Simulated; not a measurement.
# As2Lu2, r2SCAN: a self-consistent calculation at fixed positions

Program: an electronic-structure code (development build), plane waves with its own PAW datasets. The cell is a known structure type with other elements put in, then strained and with its atoms displaced. It was generated, and needn't be a real material.

## Input

Lengths are in Å, energies in eV and positions fractional. Keys for the starting density, mixing and convergence are left out.

```yaml
crystal:
  lattice:
    - [0.101688, 3.581237, 3.568645]
    - [3.718791, -0.058142, 3.728476]
    - [3.717724, 3.740001, -0.057075]
  atoms:
    - { symbol: As, position: [0.552087, 0.464888, 0.495381] }
    - { symbol: As, position: [0.826294, 0.760195, 0.731326] }
    - { symbol: Lu, position: [0.014777, 0.985189, 0.031817] }
    - { symbol: Lu, position: [0.241951, 0.263932, 0.218521] }
kpoints:
  mp_grid: { grid: [5, 4, 4], shift: [0.0, 0.0, 0.0] }
magnetization:
  spin_polarized: false
scf:
  occupations: { method: methfessel_paxton, width: 0.0147 }
  lower_state_search: "off"
hamiltonian:
  pseudopotentials: { kind: paw }
  xc: r2scan
basis:
  ecutwfc: 500
```

## Result

- Free energy: -39216.8997 eV per cell, -9804.2249 eV per atom (its zero depends on the PAW datasets)
- Energy extrapolated to zero smearing: -39216.8997 eV per cell
- Valence electrons: 80
- k-points at the start of the run: 42
- Spin: not polarised

Electrons near each atom are the smooth valence density's integral over a sphere (radii in Å: As 1.40, Lu 1.40). The spheres may overlap, only waves up to 11 Å⁻¹ are summed, and the values aren't ionic charges.

| Atom | Electrons |
|---|---|
| As 1 | 13.88 |
| As 2 | 13.86 |
| Lu 3 | 22.83 |
| Lu 4 | 22.86 |

Long-wave Fourier components of the smooth valence density, as its integral over the cell times exp(-iG·r), in electrons:

| h k l | d, Å | Re | Im |
|---|---|---|---|
| 0 1 0 | 4.329 | 7.25 | -8.79 |
| 0 0 1 | 4.327 | 10.3 | -12.2 |
| 1 1 1 | 4.240 | -0.63 | 5.78 |
| 1 0 0 | 4.085 | 15.0 | -7.19 |
| 1 0 1 | 3.684 | 0.00 | -9.55 |
| 1 1 0 | 3.671 | 1.57 | 5.34 |
| 0 1 1 | 3.665 | -0.33 | -1.94 |
| 0 1 -1 | 2.681 | 48.9 | 0.20 |
| 1 1 2 | 2.636 | 47.1 | -3.78 |
| 1 2 1 | 2.632 | 48.5 | -3.50 |
| 1 -1 0 | 2.562 | 46.3 | -9.01 |
| 1 0 -1 | 2.557 | 46.4 | -8.70 |
| 2 1 1 | 2.526 | 43.1 | -11.6 |
| 1 0 2 | 2.269 | -3.27 | 0.52 |

This state isn't known to be the ground state.
